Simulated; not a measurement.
# O8RbCr4, a composed functional: a self-consistent calculation at fixed positions

Program: an electronic-structure code (development build), plane waves with its own PAW datasets. The cell is a slab in vacuum. It was generated, and needn't be a real material.

## Input

Lengths are in Å, energies in eV and positions fractional. Keys for the starting density, mixing and convergence are left out.

```yaml
crystal:
  lattice:
    - [7.063768, 0.0, 0.0]
    - [0.197303, -7.112355, 0.0]
    - [0.0, 0.0, 14.53075]
  atoms:
    - { symbol: O, position: [0.649425, 0.529175, 0.181099] }
    - { symbol: O, position: [0.270583, 0.345803, 0.109796] }
    - { symbol: O, position: [0.84697, 0.296679, 0.174431] }
    - { symbol: O, position: [0.019881, 0.597728, 0.118774] }
    - { symbol: Rb, position: [0.990505, 0.957477, 0.042603] }
    - { symbol: O, position: [0.366512, 0.688234, 0.047162] }
    - { symbol: O, position: [0.591044, 0.310894, 0.043024] }
    - { symbol: Cr, position: [0.425504, 0.744742, 0.169755], spin: 3.0 }
    - { symbol: Cr, position: [0.437001, 0.126884, 0.109718], spin: 3.0 }
    - { symbol: O, position: [0.298978, 0.993351, 0.187355] }
    - { symbol: O, position: [0.579581, 0.923383, 0.102328] }
    - { symbol: Cr, position: [0.165273, 0.492154, 0.008413], spin: 3.0 }
    - { symbol: Cr, position: [0.778759, 0.451993, 0.068196], spin: 3.0 }
kpoints:
  mp_grid: { grid: [3, 3, 1], shift: [0.5, 0.5, 0.0] }
magnetization:
  spin_polarized: true
scf:
  occupations: { method: fermi_dirac, width: 0.0829 }
hamiltonian:
  pseudopotentials: { kind: paw }
  xc: { exchange: rpw86, correlation: lyp }
basis:
  ecutwfc: 420
```

## Result

- Free energy: -21493.4439 eV per cell, -1653.3418 eV per atom (its zero depends on the PAW datasets)
- Energy extrapolated to zero smearing: -21493.3557 eV per cell
- Valence electrons: 113
- k-points at the start of the run: 5
- Spin: collinear
- Total spin moment of the cell: about 8.9 μB

Electrons near each atom are the smooth valence density's integral over a sphere (radii in Å: O 0.95, Rb 1.40, Cr 1.40). The spheres may overlap, only waves up to 11 Å⁻¹ are summed, and the values aren't ionic charges. The spin moments are the program's own, from other spheres that don't overlap.

| Atom | Electrons | Spin moment, μB |
|---|---|---|
| O 1 | 5.45 | -0.20 |
| O 2 | 5.54 | -0.16 |
| O 3 | 5.32 | -0.65 |
| O 4 | 5.46 | -0.08 |
| Rb 5 | 7.43 | 0.01 |
| O 6 | 5.54 | -0.07 |
| O 7 | 5.66 | -0.10 |
| Cr 8 | 13.45 | 2.05 |
| Cr 9 | 14.42 | 1.64 |
| O 10 | 5.63 | -0.04 |
| O 11 | 5.65 | -0.08 |
| Cr 12 | 13.20 | 2.41 |
| Cr 13 | 13.98 | 1.48 |

Long-wave Fourier components of the smooth valence density, as the integral over the cell of the density times exp(-iG·r), in electrons:

| h k l | d, Å | Re | Im |
|---|---|---|---|
| 0 0 1 | 14.531 | 84.0 | -60.5 |
| 0 0 2 | 7.265 | 24.8 | -74.6 |
| 0 1 0 | 7.112 | -17.9 | -1.93 |
| 1 0 0 | 7.061 | -17.3 | -9.43 |
| 0 1 1 | 6.388 | -15.6 | -0.70 |
| 0 1 -1 | 6.388 | -18.1 | -7.29 |
| 1 0 1 | 6.351 | -11.1 | 9.86 |
| 1 0 -1 | 6.351 | -5.44 | -24.6 |
| 0 1 2 | 5.082 | -16.2 | -1.38 |
| 0 1 -2 | 5.082 | -12.3 | -12.2 |
| 1 1 0 | 5.082 | -3.73 | -11.2 |
| 1 0 2 | 5.064 | 7.33 | 15.8 |
| 1 0 -2 | 5.064 | 11.6 | -22.4 |
| 1 -1 0 | 4.943 | -23.2 | -4.81 |

This state isn't known to be the ground state.
